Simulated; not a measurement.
# Pt2Ge4In4Bi4, r2SCAN: a self-consistent calculation at fixed positions

Program: an electronic-structure code (development build), plane waves with its own PAW datasets. The cell is a stack of two films. It was generated, and needn't be a real material.

## Input

Lengths are in Å, energies in eV and positions fractional. Keys for the starting density, mixing and convergence are left out.

```yaml
crystal:
  lattice:
    - [6.250286, 0.199916, -0.023064]
    - [-0.170383, -6.555514, -0.074484]
    - [-0.035052, 0.110566, 9.909717]
  atoms:
    - { symbol: Pt, position: [0.227113, 0.127875, 0.114629] }
    - { symbol: Pt, position: [0.722871, 0.582889, 0.125954] }
    - { symbol: Ge, position: [0.856288, 0.983183, 0.192819] }
    - { symbol: Ge, position: [0.589295, 0.2405, 0.079579] }
    - { symbol: Ge, position: [0.350829, 0.746949, 0.087576] }
    - { symbol: Ge, position: [0.109323, 0.480494, 0.179291] }
    - { symbol: In, position: [0.536421, 0.286211, 0.490235] }
    - { symbol: In, position: [0.04866, 0.795933, 0.488345] }
    - { symbol: In, position: [0.040056, 0.29747, 0.822717] }
    - { symbol: In, position: [0.532805, 0.80437, 0.82829] }
    - { symbol: Bi, position: [0.052825, 0.804493, 0.823994] }
    - { symbol: Bi, position: [0.538149, 0.315493, 0.81117] }
    - { symbol: Bi, position: [0.550947, 0.785845, 0.484263] }
    - { symbol: Bi, position: [0.023743, 0.28772, 0.482022] }
kpoints:
  mp_grid: { grid: [3, 3, 2], shift: [0.0, 0.5, 0.0] }
magnetization:
  spin_polarized: false
scf:
  occupations: { method: fermi_dirac, width: 0.0191 }
  lower_state_search: "off"
hamiltonian:
  pseudopotentials: { kind: paw }
  xc: r2scan
basis:
  ecutwfc: 500
```

## Result

- Free energy: -114374.0062 eV per cell, -8169.5719 eV per atom (its zero depends on the PAW datasets)
- Energy extrapolated to zero smearing: -114374.0015 eV per cell
- Valence electrons: 204
- k-points at the start of the run: 10
- Spin: not polarised

Electrons near each atom are the smooth valence density's integral over a sphere (radii in Å: Pt 1.40, Ge 1.40, In 1.40, Bi 1.40). The spheres may overlap, only waves up to 11 Å⁻¹ are summed, and the values aren't ionic charges.

| Atom | Electrons |
|---|---|
| Pt 1 | 17.04 |
| Pt 2 | 16.96 |
| Ge 3 | 12.63 |
| Ge 4 | 13.09 |
| Ge 5 | 12.83 |
| Ge 6 | 12.82 |
| In 7 | 11.31 |
| In 8 | 11.29 |
| In 9 | 11.31 |
| In 10 | 11.33 |
| Bi 11 | 12.76 |
| Bi 12 | 12.85 |
| Bi 13 | 12.74 |
| Bi 14 | 12.76 |

Long-wave Fourier components of the smooth valence density, as its integral over the cell times exp(-iG·r), in electrons:

| h k l | d, Å | Re | Im |
|---|---|---|---|
| 0 0 1 | 9.908 | 29.1 | -19.0 |
| 0 1 0 | 6.545 | -2.13 | -3.75 |
| 1 0 0 | 6.243 | -1.21 | -1.96 |
| 0 1 -1 | 5.520 | -0.91 | -3.42 |
| 0 1 1 | 5.405 | -3.19 | -0.79 |
| 1 0 -1 | 5.301 | -10.6 | 1.91 |
| 1 0 1 | 5.262 | -6.46 | -12.7 |
| 0 0 2 | 4.954 | 12.9 | -25.7 |
| 1 -1 0 | 4.654 | 5.12 | -5.35 |
| 1 1 0 | 4.392 | 0.93 | -7.32 |
| 1 -1 1 | 4.229 | 4.92 | -17.2 |
| 1 -1 -1 | 4.196 | -3.52 | -5.27 |
| 1 1 -1 | 4.047 | 3.64 | -14.2 |
| 0 1 -2 | 3.994 | 5.57 | -4.55 |

This state isn't known to be the ground state.
